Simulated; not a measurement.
# CoCl2, LDA: a self-consistent calculation at fixed positions

Program: an electronic-structure code (development build), plane waves with its own PAW datasets. The cell is strained, with displaced atoms. It was generated, and needn't be a real material.

## Input

Lengths are in Å, energies in eV and positions fractional. Keys for the starting density, mixing and convergence are left out.

```yaml
crystal:
  lattice:
    - [1.775062, 3.010521, -0.057664]
    - [-1.807156, 3.029051, -0.010957]
    - [-1.87303, 0.950907, 5.795049]
  atoms:
    - { symbol: Co, position: [0.017182, 0.04737, 0.945466], spin: 3, spin_axis: [1.0, 0.0, 0.0] }
    - { symbol: Cl, position: [0.257352, 0.559571, 0.732069] }
    - { symbol: Cl, position: [0.824484, 0.539357, 0.231691] }
kpoints:
  mp_grid: { grid: [6, 6, 3], shift: [0.0, 0.5, 0.0] }
magnetization:
  noncollinear: true
  spin_orbit: false
  spin_spiral: { q: [0.0, 0.0, 0.5] }
scf:
  occupations: { method: fermi_dirac, width: 0.0646 }
hamiltonian:
  pseudopotentials: { kind: paw }
  xc: lda
basis:
  ecutwfc: 420
```

## Result

- Free energy: -7151.8533 eV per cell, -2383.9511 eV per atom (its zero depends on the PAW datasets)
- Energy extrapolated to zero smearing: -7151.8155 eV per cell
- Valence electrons: 31
- k-points at the start of the run: 54
- Spin: spinor wavefunctions

Electrons near each atom are the smooth valence density's integral over a sphere (radii in Å: Co 1.39, Cl 1.28). The spheres may overlap, only waves up to 11 Å⁻¹ are summed, and the values aren't ionic charges. The spin moments are the program's own, under a smooth weight round each atom that overlaps its neighbours', so an atom can show some of a neighbour's spin and they needn't add up to the total. Each is in the spiral's frame at its atom.

| Atom | Electrons | Spin moment (x, y, z), μB |
|---|---|---|
| Co 1 | 16.16 | 2.37, 0.00, 0.00 |
| Cl 2 | 6.22 | 0.17, 0.14, 0.00 |
| Cl 3 | 6.11 | 0.12, -0.16, 0.00 |

Long-wave Fourier components of the smooth valence density, as its integral over the cell times exp(-iG·r), in electrons:

| h k l | d, Å | Re | Im |
|---|---|---|---|
| 0 0 1 | 5.780 | 14.5 | 5.09 |
| 0 1 1 | 3.053 | 12.1 | 0.67 |
| 1 0 0 | 3.001 | 13.8 | -1.70 |
| 1 1 0 | 2.986 | 10.5 | -4.34 |
| 1 0 -1 | 2.922 | 5.00 | -3.00 |
| 0 1 0 | 2.905 | 5.43 | -1.57 |
| 0 0 2 | 2.890 | 3.07 | 6.30 |
| 1 1 1 | 2.831 | 6.43 | 2.03 |
| 0 1 2 | 2.532 | 15.6 | 3.89 |
| 1 1 -1 | 2.505 | 12.1 | -10.8 |
| 1 0 1 | 2.464 | 15.6 | 1.94 |
| 1 0 -2 | 2.337 | 6.66 | -7.22 |
| 0 1 -1 | 2.296 | 8.71 | -6.43 |
| 1 1 2 | 2.252 | 10.6 | 2.76 |

This state isn't known to be the ground state.
